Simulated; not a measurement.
# S4Cr2Na2, LDA: a self-consistent calculation at fixed positions

Program: an electronic-structure code (development build), plane waves with its own PAW datasets. The cell is a known structure type with other elements put in, at an estimated volume. It was generated, and needn't be a real material.

## Input

Lengths are in Å, energies in eV and positions fractional. Keys for the starting density, mixing and convergence are left out.

```yaml
crystal:
  lattice:
    - [1.64354248, 2.8466974, 0.0]
    - [-1.64354248, 2.8466974, 0.0]
    - [0.0, 0.0, 14.1795827]
  atoms:
    - { symbol: S, position: [0.3333, 0.3334, 0.142] }
    - { symbol: S, position: [0.6666, 0.6667, 0.642] }
    - { symbol: S, position: [0.3333, 0.3334, 0.358] }
    - { symbol: S, position: [0.6667, 0.6667, 0.858] }
    - { symbol: Cr, position: [0.0, 0.0, 0.25] }
    - { symbol: Cr, position: [0.0, 0.0, 0.75] }
    - { symbol: Na, position: [0.0, 0.0, 0.0] }
    - { symbol: Na, position: [0.0, 0.0, 0.5] }
kpoints:
  mp_grid: { grid: [6, 6, 2], shift: [0.0, 0.0, 0.5] }
magnetization:
  spin_polarized: false
scf:
  occupations: { method: methfessel_paxton, width: 0.0364 }
  lower_state_search: "off"
hamiltonian:
  pseudopotentials: { kind: paw }
  xc: lda
basis:
  ecutwfc: 420
```

## Result

- Free energy: -13062.5805 eV per cell, -1632.8226 eV per atom (its zero depends on the PAW datasets)
- Energy extrapolated to zero smearing: -13062.5807 eV per cell
- Valence electrons: 70
- k-points at the start of the run: 21
- Spin: not polarised

Electrons near each atom are the smooth valence density's integral over a sphere (radii in Å: S 1.32, Cr 1.40, Na 1.40). The spheres may overlap, only waves up to 11 Å⁻¹ are summed, and the values aren't ionic charges.

| Atom | Electrons |
|---|---|
| S 1 | 5.35 |
| S 2 | 5.35 |
| S 3 | 5.35 |
| S 4 | 5.35 |
| Cr 5 | 13.43 |
| Cr 6 | 13.43 |
| Na 7 | 8.44 |
| Na 8 | 8.44 |

Long-wave Fourier components of the smooth valence density, as the integral over the cell of the density times exp(-iG·r), in electrons:

| h k l | d, Å | Re | Im |
|---|---|---|---|
| 0 0 2 | 7.090 | -13.5 | 0.00 |
| 0 0 4 | 3.545 | 22.5 | 0.00 |
| 0 1 0 | 2.847 | 26.4 | 0.00 |
| 1 0 0 | 2.847 | 26.4 | 0.00 |
| 1 1 0 | 2.847 | 26.4 | 0.00 |
| 0 1 1 | 2.791 | -6.15 | 0.00 |
| 0 1 -1 | 2.791 | 6.15 | 0.00 |
| 1 1 1 | 2.791 | 6.15 | 0.00 |
| 1 1 -1 | 2.791 | -6.15 | 0.00 |
| 1 0 1 | 2.791 | -6.15 | 0.00 |
| 1 0 -1 | 2.791 | 6.15 | 0.00 |
| 0 1 2 | 2.642 | -3.63 | 0.00 |
| 0 1 -2 | 2.642 | -3.63 | 0.00 |
| 1 1 2 | 2.642 | -3.63 | 0.00 |

This state isn't known to be the ground state. Spin polarisation was switched off, and a magnetic state may lie much lower.
